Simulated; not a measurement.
# NaH3Be, PBEsol: a self-consistent calculation at fixed positions

Program: an electronic-structure code (development build), plane waves with its own PAW datasets. The cell is a crystal's, with a point defect. It was generated, and needn't be a real material.

## Input

Lengths are in Å, energies in eV and positions fractional. Keys for the starting density, mixing and convergence are left out.

```yaml
crystal:
  lattice:
    - [3.288917, -0.034307, -0.001841]
    - [-0.034307, 3.19131, -0.011885]
    - [-0.001841, -0.011885, 3.311996]
  atoms:
    - { symbol: Na, position: [0.527804, 0.478015, 0.507685] }
    - { symbol: H, position: [0.974822, 0.966323, 0.993907] }
    - { symbol: H, position: [0.997973, 0.030672, 0.487167] }
    - { symbol: Be, position: [0.456188, 0.000765, 0.007149] }
    - { symbol: H, position: [0.0091, 0.52001, 0.021716] }
kpoints:
  mp_grid: { grid: [6, 6, 5], shift: [0.0, 0.0, 0.0] }
magnetization:
  spin_polarized: false
scf:
  occupations: { method: gaussian, width: 0.0105 }
  lower_state_search: "off"
hamiltonian:
  pseudopotentials: { kind: paw }
  xc: pbesol
basis:
  ecutwfc: 420
```

## Result

- Free energy: -1608.2013 eV per cell, -321.6403 eV per atom (its zero depends on the PAW datasets)
- Energy extrapolated to zero smearing: -1608.2012 eV per cell
- Valence electrons: 14
- k-points at the start of the run: 92
- Spin: not polarised

Electrons near each atom are the smooth valence density's integral over a sphere (radii in Å: Na 1.40, H 0.66, Be 1.31). The spheres may overlap, only waves up to 11 Å⁻¹ are summed, and the values aren't ionic charges.

| Atom | Electrons |
|---|---|
| Na 1 | 8.81 |
| H 2 | 0.61 |
| H 3 | 0.57 |
| Be 4 | 1.82 |
| H 5 | 0.56 |

Long-wave Fourier components of the smooth valence density, as its integral over the cell times exp(-iG·r), in electrons:

| h k l | d, Å | Re | Im |
|---|---|---|---|
| 0 0 1 | 3.312 | -5.55 | 0.18 |
| 1 0 0 | 3.288 | -5.31 | 1.08 |
| 0 1 0 | 3.191 | -5.46 | -0.86 |
| 1 0 -1 | 2.335 | 6.16 | -0.65 |
| 1 0 1 | 2.332 | 6.03 | -1.36 |
| 1 -1 0 | 2.315 | 5.93 | -1.76 |
| 0 1 -1 | 2.306 | 5.33 | 1.30 |
| 0 1 1 | 2.289 | 5.37 | 0.83 |
| 1 1 0 | 2.266 | 6.13 | -0.05 |
| 1 -1 1 | 1.901 | -5.10 | 1.75 |
| 1 -1 -1 | 1.893 | -5.24 | 1.21 |
| 1 1 -1 | 1.875 | -5.37 | 0.21 |
| 1 1 1 | 1.865 | -5.33 | 0.75 |
| 0 0 2 | 1.656 | 5.25 | -0.44 |

This state isn't known to be the ground state.
